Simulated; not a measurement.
# Ba2CuBrO2, PBE: a self-consistent calculation at fixed positions

Program: an electronic-structure code (development build), plane waves with its own PAW datasets. The cell is strained, with displaced atoms. It was generated, and needn't be a real material.

## Input

Lengths are in Å, energies in eV and positions fractional. Keys for the starting density, mixing and convergence are left out.

```yaml
crystal:
  lattice:
    - [4.308107, -0.014624, -0.095755]
    - [-2.166718, 3.679547, 0.038401]
    - [-2.377603, 1.206327, 9.681976]
  atoms:
    - { symbol: Ba, position: [0.75079, 0.282966, 0.246902] }
    - { symbol: Ba, position: [0.254018, 0.725745, 0.757385] }
    - { symbol: Cu, position: [0.506806, 0.510086, 0.501761] }
    - { symbol: Br, position: [0.022691, 0.040509, 0.990622] }
    - { symbol: O, position: [0.400122, 0.530854, 0.315153] }
    - { symbol: O, position: [0.578834, 0.456428, 0.680232] }
kpoints:
  mp_grid: { grid: [5, 5, 2], shift: [0.5, 0.5, 0.0] }
magnetization:
  spin_polarized: false
scf:
  occupations: { method: fermi_dirac, width: 0.1234 }
  lower_state_search: "off"
hamiltonian:
  pseudopotentials: { kind: paw }
  xc: pbe
basis:
  ecutwfc: 420
```

## Result

- Free energy: -22449.5191 eV per cell, -3741.5865 eV per atom (its zero depends on the PAW datasets)
- Energy extrapolated to zero smearing: -22449.5190 eV per cell
- Valence electrons: 58
- k-points at the start of the run: 26
- Spin: not polarised

Electrons near each atom are the smooth valence density's integral over a sphere (radii in Å: Ba 1.40, Cu 1.40, Br 1.40, O 0.95). The spheres may overlap, only waves up to 11 Å⁻¹ are summed, and the values aren't ionic charges.

| Atom | Electrons |
|---|---|
| Ba 1 | 7.43 |
| Ba 2 | 7.42 |
| Cu 3 | 19.44 |
| Br 4 | 6.14 |
| O 5 | 5.68 |
| O 6 | 5.71 |

Long-wave Fourier components of the smooth valence density, as its integral over the cell times exp(-iG·r), in electrons:

| h k l | d, Å | Re | Im |
|---|---|---|---|
| 0 0 1 | 9.630 | -16.3 | 0.51 |
| 0 0 2 | 4.815 | 2.04 | 0.35 |
| 1 -1 -1 | 3.712 | -19.9 | -0.36 |
| 1 0 0 | 3.653 | -20.5 | -0.47 |
| 0 1 0 | 3.645 | -23.4 | -0.35 |
| 1 0 -1 | 3.623 | 18.6 | -0.85 |
| 1 -1 0 | 3.576 | 17.4 | 0.83 |
| 0 1 1 | 3.554 | 16.3 | -1.20 |
| 1 -1 -2 | 3.361 | 27.7 | 0.94 |
| 0 1 -1 | 3.280 | 28.0 | -1.91 |
| 1 0 1 | 3.241 | 24.8 | -1.41 |
| 0 0 3 | 3.210 | -3.45 | 1.51 |
| 1 0 -2 | 3.178 | -10.6 | -0.47 |
| 0 1 2 | 3.092 | -6.39 | 1.10 |

This state isn't known to be the ground state.
